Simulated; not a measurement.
# Si2CdS4, PBE: a self-consistent calculation at fixed positions

Program: an electronic-structure code (development build), plane waves with its own PAW datasets. The cell is a known structure type with other elements put in, then strained and with its atoms displaced. It was generated, and needn't be a real material.

## Input

Lengths are in Å, energies in eV and positions fractional. Keys for the starting density, mixing and convergence are left out.

```yaml
crystal:
  lattice:
    - [-0.000296, 5.456157, 0.004743]
    - [5.47697, -0.000296, 0.009657]
    - [2.729613, 2.723646, -4.940443]
  atoms:
    - { symbol: Si, position: [0.45766, 0.482959, 0.995666] }
    - { symbol: Si, position: [0.75492, 0.23051, 0.522964] }
    - { symbol: Cd, position: [0.975852, 0.974409, 0.036331] }
    - { symbol: S, position: [0.396072, 0.420607, 0.743491] }
    - { symbol: S, position: [0.614518, 0.12156, 0.309] }
    - { symbol: S, position: [0.863368, 0.874703, 0.690828] }
    - { symbol: S, position: [0.158097, 0.616879, 0.271036] }
kpoints:
  mp_grid: { grid: [4, 4, 4], shift: [0.0, 0.0, 0.0] }
magnetization:
  spin_polarized: false
scf:
  occupations: { method: fermi_dirac }
  lower_state_search: "off"
hamiltonian:
  pseudopotentials: { kind: paw }
  xc: pbe
basis:
  ecutwfc: 420
```

## Result

- Free energy: -13134.2362 eV per cell, -1876.3195 eV per atom (its zero depends on the PAW datasets)
- Energy extrapolated to zero smearing: -13134.1637 eV per cell
- Valence electrons: 52
- k-points at the start of the run: 36
- Spin: not polarised

Electrons near each atom are the smooth valence density's integral over a sphere (radii in Å: Si 1.40, Cd 1.40, S 1.32). The spheres may overlap, only waves up to 11 Å⁻¹ are summed, and the values aren't ionic charges.

| Atom | Electrons |
|---|---|
| Si 1 | 3.86 |
| Si 2 | 3.93 |
| Cd 3 | 18.82 |
| S 4 | 5.61 |
| S 5 | 5.49 |
| S 6 | 5.49 |
| S 7 | 5.42 |

Long-wave Fourier components of the smooth valence density, as its integral over the cell times exp(-iG·r), in electrons:

| h k l | d, Å | Re | Im |
|---|---|---|---|
| 0 0 1 | 4.948 | 12.5 | -3.38 |
| 0 1 0 | 4.799 | 13.7 | 1.07 |
| 0 1 1 | 4.785 | 12.0 | -0.16 |
| 1 0 0 | 4.782 | 12.8 | 4.13 |
| 1 0 1 | 4.774 | 12.7 | -5.96 |
| 1 -1 0 | 3.866 | 15.5 | 2.07 |
| 1 1 1 | 3.865 | 15.5 | -0.21 |
| 1 1 0 | 3.051 | 16.2 | 15.2 |
| 1 -1 1 | 3.048 | 15.5 | 6.82 |
| 1 -1 -1 | 3.044 | 15.7 | -7.44 |
| 1 1 2 | 3.040 | 13.6 | -10.7 |
| 0 1 -1 | 2.830 | 10.2 | 5.79 |
| 1 0 -1 | 2.825 | 12.0 | 2.97 |
| 0 1 2 | 2.821 | 14.4 | -5.42 |

This state isn't known to be the ground state.
